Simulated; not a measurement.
# I4IrCu, a composed functional: a self-consistent calculation at fixed positions

Program: an electronic-structure code (development build), plane waves with its own PAW datasets. The cell is a known structure type with other elements put in, then strained and with its atoms displaced. It was generated, and needn't be a real material.

## Input

Lengths are in Å, energies in eV and positions fractional. Keys for the starting density, mixing and convergence are left out.

```yaml
crystal:
  lattice:
    - [-0.021829, 6.232292, -0.096569]
    - [6.247374, -0.021829, -0.042862]
    - [3.153016, 3.1959, -5.913546]
  atoms:
    - { symbol: I, position: [0.635967, 0.619672, 0.253547] }
    - { symbol: I, position: [0.374736, 0.882163, 0.739285] }
    - { symbol: I, position: [0.123202, 0.140042, 0.234184] }
    - { symbol: I, position: [0.888855, 0.364716, 0.757374] }
    - { symbol: Ir, position: [0.765951, 0.242684, 0.50232] }
    - { symbol: Cu, position: [0.508571, 0.521696, 0.991063] }
kpoints:
  mp_grid: { grid: [4, 4, 3], shift: [0.0, 0.5, 0.0] }
magnetization:
  spin_polarized: false
scf:
  occupations: { method: fermi_dirac }
  lower_state_search: "off"
hamiltonian:
  pseudopotentials: { kind: paw }
  xc: { exchange: { rpw86: 0.32, b88: 0.68 }, correlation: pbe }
basis:
  ecutwfc: 420
```

## Result

- Free energy: -48804.6095 eV per cell, -8134.1016 eV per atom (its zero depends on the PAW datasets)
- Energy extrapolated to zero smearing: -48804.4648 eV per cell
- Valence electrons: 104
- k-points at the start of the run: 24
- Spin: not polarised

Electrons near each atom are the smooth valence density's integral over a sphere (radii in Å: I 1.40, Ir 1.40, Cu 1.40). The spheres may overlap, only waves up to 11 Å⁻¹ are summed, and the values aren't ionic charges.

| Atom | Electrons |
|---|---|
| I 1 | 15.05 |
| I 2 | 15.07 |
| I 3 | 15.09 |
| I 4 | 15.04 |
| Ir 5 | 15.78 |
| Cu 6 | 18.29 |

Long-wave Fourier components of the smooth valence density, as its integral over the cell times exp(-iG·r), in electrons:

| h k l | d, Å | Re | Im |
|---|---|---|---|
| 0 0 1 | 5.841 | 3.71 | 1.22 |
| 1 0 1 | 5.569 | -14.8 | -14.3 |
| 0 1 1 | 5.541 | -17.8 | 15.7 |
| 0 1 0 | 5.477 | -16.7 | -14.2 |
| 1 0 0 | 5.428 | -14.1 | 14.9 |
| 1 -1 0 | 4.427 | 3.65 | 4.69 |
| 1 1 1 | 4.395 | 3.48 | -1.37 |
| 1 1 2 | 3.567 | 26.9 | 43.6 |
| 1 -1 1 | 3.549 | 26.6 | -44.9 |
| 1 -1 -1 | 3.508 | 29.0 | 44.3 |
| 1 1 0 | 3.460 | 24.3 | -48.5 |
| 1 0 2 | 3.349 | -18.5 | 9.68 |
| 0 1 2 | 3.325 | -14.8 | -12.2 |
| 0 1 -1 | 3.284 | -15.3 | 9.76 |

This state isn't known to be the ground state.
